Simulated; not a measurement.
# Pb4Ir4Co2Cl4, r2SCAN: a self-consistent calculation at fixed positions

Program: an electronic-structure code (development build), plane waves with its own PAW datasets. The cell is a stack of two films. It was generated, and needn't be a real material.

## Input

Lengths are in Å, energies in eV and positions fractional. Keys for the starting density, mixing and convergence are left out.

```yaml
crystal:
  lattice:
    - [3.780631, 0.07761, -0.057134]
    - [-1.762481, 5.994798, 0.028114]
    - [-0.195481, -0.000942, 12.692589]
  atoms:
    - { symbol: Pb, position: [0.899809, 0.345032, 0.04959] }
    - { symbol: Pb, position: [0.546644, 0.629868, 0.302314] }
    - { symbol: Pb, position: [0.176562, 0.911681, 0.09539] }
    - { symbol: Pb, position: [0.801256, 0.177923, 0.349064] }
    - { symbol: Ir, position: [0.550028, 0.632431, 0.071436] }
    - { symbol: Ir, position: [0.152883, 0.882216, 0.325071] }
    - { symbol: Ir, position: [0.353084, 0.273813, 0.193252] }
    - { symbol: Ir, position: [0.993172, 0.531065, 0.457594] }
    - { symbol: Co, position: [0.697856, 0.442953, 0.591634] }
    - { symbol: Co, position: [0.230146, 0.558653, 0.789807] }
    - { symbol: Cl, position: [0.085296, 0.252901, 0.66715] }
    - { symbol: Cl, position: [0.650937, 0.352821, 0.879077] }
    - { symbol: Cl, position: [0.834911, 0.736567, 0.704073] }
    - { symbol: Cl, position: [0.393246, 0.841687, 0.916544] }
kpoints:
  mp_grid: { grid: [5, 3, 2], shift: [0.0, 0.5, 0.5] }
magnetization:
  spin_polarized: false
scf:
  occupations: { method: fermi_dirac }
  lower_state_search: "off"
hamiltonian:
  pseudopotentials: { kind: paw }
  xc: r2scan
basis:
  ecutwfc: 500
```

## Result

- Free energy: -110068.7958 eV per cell, -7862.0568 eV per atom (its zero depends on the PAW datasets)
- Energy extrapolated to zero smearing: -110068.6022 eV per cell
- Valence electrons: 186
- k-points at the start of the run: 15
- Spin: not polarised

Electrons near each atom are the smooth valence density's integral over a sphere (radii in Å: Pb 1.40, Ir 1.40, Co 1.39, Cl 1.28). The spheres may overlap, only waves up to 11 Å⁻¹ are summed, and the values aren't ionic charges.

| Atom | Electrons |
|---|---|
| Pb 1 | 12.46 |
| Pb 2 | 12.57 |
| Pb 3 | 12.42 |
| Pb 4 | 12.35 |
| Ir 5 | 16.40 |
| Ir 6 | 16.42 |
| Ir 7 | 16.39 |
| Ir 8 | 16.27 |
| Co 9 | 17.06 |
| Co 10 | 16.38 |
| Cl 11 | 6.25 |
| Cl 12 | 6.36 |
| Cl 13 | 6.27 |
| Cl 14 | 6.33 |

Long-wave Fourier components of the smooth valence density, as its integral over the cell times exp(-iG·r), in electrons:

| h k l | d, Å | Re | Im |
|---|---|---|---|
| 0 0 1 | 12.688 | 4.44 | -31.4 |
| 0 0 2 | 6.344 | -9.36 | -5.37 |
| 0 1 0 | 6.030 | -45.2 | 4.07 |
| 0 1 1 | 5.448 | 8.12 | -17.8 |
| 0 1 -1 | 5.444 | 11.1 | 27.3 |
| 0 1 2 | 4.372 | -23.9 | 9.08 |
| 0 1 -2 | 4.369 | 3.22 | -11.7 |
| 0 0 3 | 4.229 | 14.3 | -19.5 |
| 1 0 0 | 3.648 | 2.97 | -4.75 |
| 1 -1 0 | 3.562 | -6.62 | -12.4 |
| 1 0 -1 | 3.533 | -12.6 | -22.0 |
| 1 0 1 | 3.479 | -23.8 | -12.2 |
| 0 1 3 | 3.464 | 34.5 | 13.3 |
| 0 1 -3 | 3.461 | 1.08 | 1.83 |

This state isn't known to be the ground state.
